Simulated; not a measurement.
# Co2H2Sr, a composed functional: a self-consistent calculation at fixed positions

Program: an electronic-structure code (development build), plane waves with its own PAW datasets. The cell is disordered. It was generated, and needn't be a real material.

## Input

Lengths are in Å, energies in eV and positions fractional. Keys for the starting density, mixing and convergence are left out.

```yaml
crystal:
  lattice:
    - [3.682824, -0.658289, 0.068095]
    - [-0.712453, 4.325007, -0.037196]
    - [0.458835, -0.010779, 4.385058]
  atoms:
    - { symbol: Co, position: [0.937898, 0.964714, 0.548524] }
    - { symbol: Co, position: [0.293862, 0.650744, 0.775337] }
    - { symbol: H, position: [0.013073, 0.836035, 0.132624] }
    - { symbol: H, position: [0.519922, 0.725815, 0.262871] }
    - { symbol: Sr, position: [0.595179, 0.242797, 0.107602] }
kpoints:
  mp_grid: { grid: [5, 4, 4], shift: [0.0, 0.0, 0.5] }
magnetization:
  spin_polarized: false
scf:
  occupations: { method: fermi_dirac, width: 0.015 }
  lower_state_search: "off"
hamiltonian:
  pseudopotentials: { kind: paw }
  xc: { exchange: { slater: 0.15, b88: 0.85 }, correlation: pbe }
basis:
  ecutwfc: 420
```

## Result

- Free energy: -13799.5500 eV per cell, -2759.9100 eV per atom (its zero depends on the PAW datasets)
- Energy extrapolated to zero smearing: -13799.5446 eV per cell
- Valence electrons: 46
- k-points at the start of the run: 40
- Spin: not polarised

Electrons near each atom are the smooth valence density's integral over a sphere (radii in Å: Co 1.39, H 0.66, Sr 1.40). The spheres may overlap, only waves up to 11 Å⁻¹ are summed, and the values aren't ionic charges.

| Atom | Electrons |
|---|---|
| Co 1 | 16.39 |
| Co 2 | 16.37 |
| H 3 | 0.59 |
| H 4 | 0.57 |
| Sr 5 | 8.23 |

Long-wave Fourier components of the smooth valence density, as its integral over the cell times exp(-iG·r), in electrons:

| h k l | d, Å | Re | Im |
|---|---|---|---|
| 0 0 1 | 4.376 | -5.95 | 13.2 |
| 0 1 0 | 4.132 | 6.21 | 9.98 |
| 1 0 0 | 3.502 | 4.28 | -4.76 |
| 1 -1 0 | 3.260 | 2.18 | 8.42 |
| 0 1 1 | 3.025 | -25.3 | -8.20 |
| 0 1 -1 | 2.984 | 0.25 | -0.43 |
| 1 0 1 | 2.908 | -1.91 | -1.91 |
| 1 -1 1 | 2.749 | -26.0 | -6.07 |
| 1 0 -1 | 2.589 | -23.7 | -6.57 |
| 1 -1 -1 | 2.498 | -2.32 | -0.43 |
| 1 1 0 | 2.318 | 20.9 | 12.4 |
| 0 0 2 | 2.188 | -1.29 | -5.86 |
| 1 1 1 | 2.125 | -8.93 | 7.73 |
| 1 -2 0 | 2.114 | 22.2 | -2.26 |

This state isn't known to be the ground state.
